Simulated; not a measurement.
# YSi2Os2, r2SCAN: a self-consistent calculation at fixed positions

Program: an electronic-structure code (development build), plane waves with its own PAW datasets. The cell is a known structure type with other elements put in, at an estimated volume. It was generated, and needn't be a real material.

## Input

Lengths are in Å, energies in eV and positions fractional. Keys for the starting density, mixing and convergence are left out.

```yaml
crystal:
  lattice:
    - [0.0, 4.218893, 0.0]
    - [4.218893, 0.0, 0.0]
    - [2.109447, 2.109447, -4.921241]
  atoms:
    - { symbol: "Y", position: [0.0, 0.0, 0.0] }
    - { symbol: Si, position: [0.375, 0.375, 0.25] }
    - { symbol: Si, position: [0.625, 0.625, 0.75] }
    - { symbol: Os, position: [0.75, 0.25, 0.5] }
    - { symbol: Os, position: [0.25, 0.75, 0.5] }
kpoints:
  mp_grid: { grid: [5, 5, 4], shift: [0.0, 0.0, 0.0] }
magnetization:
  spin_polarized: false
scf:
  occupations: { method: tetrahedron }
  lower_state_search: "off"
hamiltonian:
  pseudopotentials: { kind: paw }
  xc: r2scan
basis:
  ecutwfc: 500
```

## Result

- Free energy: -27936.8820 eV per cell, -5587.3764 eV per atom (its zero depends on the PAW datasets)
- Valence electrons: 51
- k-points at the start of the run: 33
- Spin: not polarised

Electrons near each atom are the smooth valence density's integral over a sphere (radii in Å: Y 1.40, Si 1.40, Os 1.40). The spheres may overlap, only waves up to 11 Å⁻¹ are summed, and the values aren't ionic charges.

| Atom | Electrons |
|---|---|
| Y 1 | 8.78 |
| Si 2 | 3.94 |
| Si 3 | 3.94 |
| Os 4 | 15.04 |
| Os 5 | 15.04 |

Long-wave Fourier components of the smooth valence density, as its integral over the cell times exp(-iG·r), in electrons:

| h k l | d, Å | Re | Im |
|---|---|---|---|
| 0 0 1 | 4.921 | -17.9 | 0.00 |
| 0 1 0 | 3.878 | 4.06 | 0.00 |
| 0 1 1 | 3.878 | 4.06 | 0.00 |
| 1 0 0 | 3.878 | 4.06 | 0.00 |
| 1 0 1 | 3.878 | 4.06 | 0.00 |
| 1 -1 0 | 2.983 | -10.9 | 0.00 |
| 1 1 1 | 2.983 | -10.9 | 0.00 |
| 0 1 -1 | 2.590 | 5.22 | 0.00 |
| 1 0 -1 | 2.590 | 5.22 | 0.00 |
| 0 1 2 | 2.590 | 5.22 | 0.00 |
| 1 0 2 | 2.590 | 5.22 | 0.00 |
| 1 -1 1 | 2.551 | 19.2 | 0.00 |
| 1 -1 -1 | 2.551 | 19.2 | 0.00 |
| 1 1 0 | 2.551 | 19.2 | 0.00 |

This state isn't known to be the ground state.
